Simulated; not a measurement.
# AlO3Fe, PBEsol with spin-orbit coupling: a self-consistent calculation at fixed positions

Program: an electronic-structure code (development build), plane waves with its own PAW datasets. The cell is a known structure type with other elements put in, at an estimated volume. It was generated, and needn't be a real material.

## Input

Lengths are in Å, energies in eV and positions fractional. Keys for the starting density, mixing and convergence are left out.

```yaml
crystal:
  lattice:
    - [3.46928209, 0.0, 0.0]
    - [0.0, 3.46928209, 0.0]
    - [0.0, 0.0, 3.46928209]
  atoms:
    - { symbol: Al, position: [0.0, 0.0, 0.0] }
    - { symbol: O, position: [0.5, 0.5, 0.0] }
    - { symbol: O, position: [0.0, 0.5, 0.5] }
    - { symbol: O, position: [0.5, 0.0, 0.5] }
    - { symbol: Fe, position: [0.5, 0.5, 0.5], spin: 4, spin_axis: [-0.46799, -0.87126, 0.14795] }
kpoints:
  mp_grid: { grid: [5, 5, 5], shift: [0.5, 0.5, 0.5] }
magnetization:
  noncollinear: true
  spin_orbit: true
scf:
  occupations: { method: fermi_dirac }
hamiltonian:
  pseudopotentials: { kind: paw_fr }
  xc: pbesol
basis:
  ecutwfc: 420
```

## Result

- Free energy: -6653.0283 eV per cell, -1330.6057 eV per atom (its zero depends on the PAW datasets)
- Energy extrapolated to zero smearing: -6652.9825 eV per cell
- Valence electrons: 37
- k-points at the start of the run: 63
- Spin: spinor wavefunctions
- Total spin moment of the cell: about (-0.6, -1.1, 0.2) μB

Electrons near each atom are the smooth valence density's integral over a sphere (radii in Å: Al 1.40, O 0.95, Fe 1.40). The spheres may overlap, only waves up to 11 Å⁻¹ are summed, and the values aren't ionic charges. The spin moments are the program's own, under a smooth weight round each atom that overlaps its neighbours', so an atom can show some of a neighbour's spin and they needn't add up to the total.

| Atom | Electrons | Spin moment (x, y, z), μB |
|---|---|---|
| Al 1 | 1.74 | 0.01, 0.03, 0.00 |
| O 2 | 5.86 | -0.12, -0.22, 0.04 |
| O 3 | 5.86 | -0.12, -0.22, 0.04 |
| O 4 | 5.86 | -0.12, -0.22, 0.04 |
| Fe 5 | 19.55 | -0.50, -0.93, 0.16 |

Long-wave Fourier components of the smooth valence density, as its integral over the cell times exp(-iG·r), in electrons:

| h k l | d, Å | Re | Im |
|---|---|---|---|
| 0 0 1 | 3.469 | -16.3 | 0.00 |
| 0 1 0 | 3.469 | -16.3 | 0.00 |
| 1 0 0 | 3.469 | -16.3 | 0.00 |
| 0 1 1 | 2.453 | 6.16 | 0.00 |
| 0 1 -1 | 2.453 | 6.16 | 0.00 |
| 1 0 1 | 2.453 | 6.16 | 0.00 |
| 1 0 -1 | 2.453 | 6.16 | 0.00 |
| 1 1 0 | 2.453 | 6.16 | 0.00 |
| 1 -1 0 | 2.453 | 6.16 | 0.00 |
| 1 1 1 | 2.003 | 0.58 | 0.00 |
| 1 1 -1 | 2.003 | 0.58 | 0.00 |
| 1 -1 1 | 2.003 | 0.58 | 0.00 |
| 1 -1 -1 | 2.003 | 0.58 | 0.00 |
| 0 0 2 | 1.735 | 14.3 | 0.00 |

This state isn't known to be the ground state.
